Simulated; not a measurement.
# Sn8Ru2Li2, a composed functional: a self-consistent calculation at fixed positions

Program: an electronic-structure code (development build), plane waves with its own PAW datasets. The cell is disordered. It was generated, and needn't be a real material.

## Input

Lengths are in Å, energies in eV and positions fractional. Keys for the starting density, mixing and convergence are left out.

```yaml
crystal:
  lattice:
    - [6.895448, 1.605548, -0.896179]
    - [0.000498, 6.739766, 0.453279]
    - [0.920807, -0.188537, 5.347378]
  atoms:
    - { symbol: Sn, position: [0.341516, 0.54499, 0.622127] }
    - { symbol: Sn, position: [0.576195, 0.162721, 0.728834] }
    - { symbol: Sn, position: [0.08824, 0.302745, 0.490932] }
    - { symbol: Sn, position: [0.582175, 0.84753, 0.426614] }
    - { symbol: Sn, position: [0.984833, 0.723716, 0.432576] }
    - { symbol: Sn, position: [0.820461, 0.110897, 0.267931] }
    - { symbol: Sn, position: [0.364979, 0.155858, 0.152433] }
    - { symbol: Sn, position: [0.970186, 0.012781, 0.794863] }
    - { symbol: Ru, position: [0.579104, 0.488879, 0.185158] }
    - { symbol: Ru, position: [0.740144, 0.501185, 0.696226] }
    - { symbol: Li, position: [0.245716, 0.753818, 0.050754] }
    - { symbol: Li, position: [0.023558, 0.483319, 0.031868] }
kpoints:
  mp_grid: { grid: [3, 3, 4], shift: [0.5, 0.0, 0.5] }
magnetization:
  spin_polarized: false
scf:
  occupations: { method: fermi_dirac }
  lower_state_search: "off"
hamiltonian:
  pseudopotentials: { kind: paw }
  xc: { exchange: r2scan, correlation: pbe }
basis:
  ecutwfc: 500
```

## Result

- Free energy: -60490.0307 eV per cell, -5040.8359 eV per atom (its zero depends on the PAW datasets)
- Energy extrapolated to zero smearing: -60489.9094 eV per cell
- Valence electrons: 150
- k-points at the start of the run: 18
- Spin: not polarised

Electrons near each atom are the smooth valence density's integral over a sphere (radii in Å: Sn 1.40, Ru 1.40, Li 1.40). The spheres may overlap, only waves up to 11 Å⁻¹ are summed, and the values aren't ionic charges.

| Atom | Electrons |
|---|---|
| Sn 1 | 12.39 |
| Sn 2 | 12.45 |
| Sn 3 | 12.50 |
| Sn 4 | 12.47 |
| Sn 5 | 12.51 |
| Sn 6 | 12.44 |
| Sn 7 | 12.37 |
| Sn 8 | 12.40 |
| Ru 9 | 14.92 |
| Ru 10 | 15.03 |
| Li 11 | 2.75 |
| Li 12 | 2.70 |

Long-wave Fourier components of the smooth valence density, as its integral over the cell times exp(-iG·r), in electrons:

| h k l | d, Å | Re | Im |
|---|---|---|---|
| 1 0 0 | 6.965 | -7.35 | 18.7 |
| 0 1 0 | 6.593 | -7.14 | -14.0 |
| 0 0 1 | 5.425 | -28.0 | -1.80 |
| 1 1 0 | 5.404 | 9.24 | 6.36 |
| 1 -1 0 | 4.344 | 11.8 | -1.12 |
| 1 0 1 | 4.335 | -10.7 | 2.48 |
| 0 1 1 | 4.242 | 9.57 | -16.8 |
| 1 0 -1 | 4.226 | -6.11 | -9.53 |
| 0 1 -1 | 4.138 | 7.32 | -4.99 |
| 1 1 1 | 3.909 | 11.0 | 6.92 |
| 1 1 -1 | 3.753 | 14.1 | -10.7 |
| 2 0 0 | 3.483 | 15.9 | -5.10 |
| 2 1 0 | 3.396 | 12.5 | 15.1 |
| 1 -1 -1 | 3.391 | -1.39 | -14.6 |

This state isn't known to be the ground state.
